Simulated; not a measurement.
# K3Au3Sb2, HSE06: a self-consistent calculation at fixed positions

Program: an electronic-structure code (development build), plane waves with its own PAW datasets. The cell is strained, with displaced atoms. It was generated, and needn't be a real material.

## Input

Lengths are in Å, energies in eV and positions fractional. Keys for the starting density, mixing and convergence are left out.

```yaml
crystal:
  lattice:
    - [6.131531, 0.013092, 0.103179]
    - [-3.054427, 5.388367, -0.031293]
    - [-2.94257, 1.818883, 7.242025]
  atoms:
    - { symbol: K, position: [0.489205, 0.471956, 0.527073] }
    - { symbol: Au, position: [0.492349, 0.027962, 0.988822] }
    - { symbol: Au, position: [0.989442, 0.496621, 0.99741] }
    - { symbol: Au, position: [0.49742, 0.499537, 0.991782] }
    - { symbol: Sb, position: [0.250132, 0.784353, 0.724204] }
    - { symbol: Sb, position: [0.760115, 0.236848, 0.291469] }
    - { symbol: K, position: [0.084113, 0.935714, 0.239514] }
    - { symbol: K, position: [0.904618, 0.051768, 0.754787] }
kpoints:
  mp_grid: { grid: [2, 2, 2], shift: [0, 0, 0] }
magnetization:
  spin_polarized: false
scf:
  occupations: { method: fermi_dirac }
hamiltonian:
  pseudopotentials: { kind: paw }
  xc: hse06
basis:
  ecutwfc: 420
```

## Result

The hybrid ran on the mesh above. Its free energy and density were then corrected to a 4×4×3 mesh, by adding the change that a PBE run showed between the two meshes.

- Free energy: -57054.0799 eV per cell, -7131.7600 eV per atom (its zero depends on the PAW datasets)
- Valence electrons: 114
- k-points at the start of the run: 8
- Spin: not polarised

Electrons near each atom are the smooth valence density's integral over a sphere (radii in Å: K 1.40, Au 1.40, Sb 1.40). The spheres may overlap, only waves up to 11 Å⁻¹ are summed, and the values aren't ionic charges.

| Atom | Electrons |
|---|---|
| K 1 | 7.81 |
| Au 2 | 17.86 |
| Au 3 | 17.85 |
| Au 4 | 17.81 |
| Sb 5 | 13.22 |
| Sb 6 | 13.16 |
| K 7 | 7.85 |
| K 8 | 7.86 |

Long-wave Fourier components of the smooth valence density, as its integral over the cell times exp(-iG·r), in electrons:

| h k l | d, Å | Re | Im |
|---|---|---|---|
| 0 0 1 | 7.284 | 39.5 | 4.01 |
| 0 1 0 | 5.229 | -6.38 | -4.15 |
| 1 0 0 | 5.225 | -10.4 | -0.04 |
| 1 -1 -1 | 5.139 | -10.4 | -4.15 |
| 0 1 1 | 4.851 | -27.2 | 0.04 |
| 1 -1 0 | 4.831 | -23.9 | -5.57 |
| 1 0 -1 | 4.736 | -24.6 | 3.01 |
| 1 0 1 | 3.882 | 6.71 | -4.14 |
| 0 1 -1 | 3.824 | 7.32 | -1.16 |
| 1 -1 -2 | 3.764 | 5.88 | 1.76 |
| 0 0 2 | 3.642 | 15.6 | 3.30 |
| 1 -1 1 | 3.419 | -18.8 | -2.41 |
| 0 1 2 | 3.408 | -23.0 | -3.24 |
| 1 0 -2 | 3.329 | -18.9 | 1.03 |

This state isn't known to be the ground state.
